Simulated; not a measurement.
# CaHf5, PBE: a self-consistent calculation at fixed positions

Program: an electronic-structure code (development build), plane waves with its own PAW datasets. The cell is a known structure type with other elements put in, then strained and with its atoms displaced. It was generated, and needn't be a real material.

## Input

Lengths are in Å, energies in eV and positions fractional. Keys for the starting density, mixing and convergence are left out.

```yaml
crystal:
  lattice:
    - [5.797787, 0.162024, -0.025051]
    - [-2.758576, 4.855926, -0.04796]
    - [-0.019909, -0.055508, 4.504488]
  atoms:
    - { symbol: Ca, position: [0.999902, 0.005806, 0.003488] }
    - { symbol: Hf, position: [0.336116, 0.679779, 0.98258] }
    - { symbol: Hf, position: [0.657701, 0.319911, 0.007347] }
    - { symbol: Hf, position: [0.492245, 0.992098, 0.484992] }
    - { symbol: Hf, position: [0.481921, 0.491651, 0.521126] }
    - { symbol: Hf, position: [0.992305, 0.496283, 0.499354] }
kpoints:
  mp_grid: { grid: [4, 4, 4], shift: [0.5, 0.0, 0.5] }
magnetization:
  spin_polarized: false
scf:
  occupations: { method: fermi_dirac }
  lower_state_search: "off"
hamiltonian:
  pseudopotentials: { kind: paw }
  xc: pbe
basis:
  ecutwfc: 420
```

## Result

- Free energy: -80419.3775 eV per cell, -13403.2296 eV per atom (its zero depends on the PAW datasets)
- Energy extrapolated to zero smearing: -80419.2378 eV per cell
- Valence electrons: 140
- k-points at the start of the run: 32
- Spin: not polarised

Electrons near each atom are the smooth valence density's integral over a sphere (radii in Å: Ca 1.40, Hf 1.40). The spheres may overlap, only waves up to 11 Å⁻¹ are summed, and the values aren't ionic charges.

| Atom | Electrons |
|---|---|
| Ca 1 | 8.52 |
| Hf 2 | 24.45 |
| Hf 3 | 24.40 |
| Hf 4 | 24.52 |
| Hf 5 | 24.49 |
| Hf 6 | 24.34 |

Long-wave Fourier components of the smooth valence density, as its integral over the cell times exp(-iG·r), in electrons:

| h k l | d, Å | Re | Im |
|---|---|---|---|
| 1 0 0 | 5.120 | -38.0 | -3.00 |
| 0 1 0 | 4.930 | -33.0 | -0.87 |
| 1 -1 0 | 4.875 | -38.0 | 0.68 |
| 0 0 1 | 4.503 | -13.8 | 1.94 |
| 1 0 -1 | 3.415 | 2.10 | 3.32 |
| 0 1 -1 | 3.366 | 11.3 | 4.99 |
| 1 0 1 | 3.349 | 7.42 | 0.30 |
| 1 -1 1 | 3.317 | 2.27 | 2.59 |
| 1 -1 -1 | 3.299 | 7.39 | -4.38 |
| 0 1 1 | 3.286 | 6.38 | -4.61 |
| 1 1 0 | 2.930 | 22.4 | 0.45 |
| 2 -1 0 | 2.895 | 22.8 | -1.86 |
| 1 -2 0 | 2.792 | 21.7 | 1.66 |
| 2 0 0 | 2.560 | 37.2 | 5.99 |

This state isn't known to be the ground state.
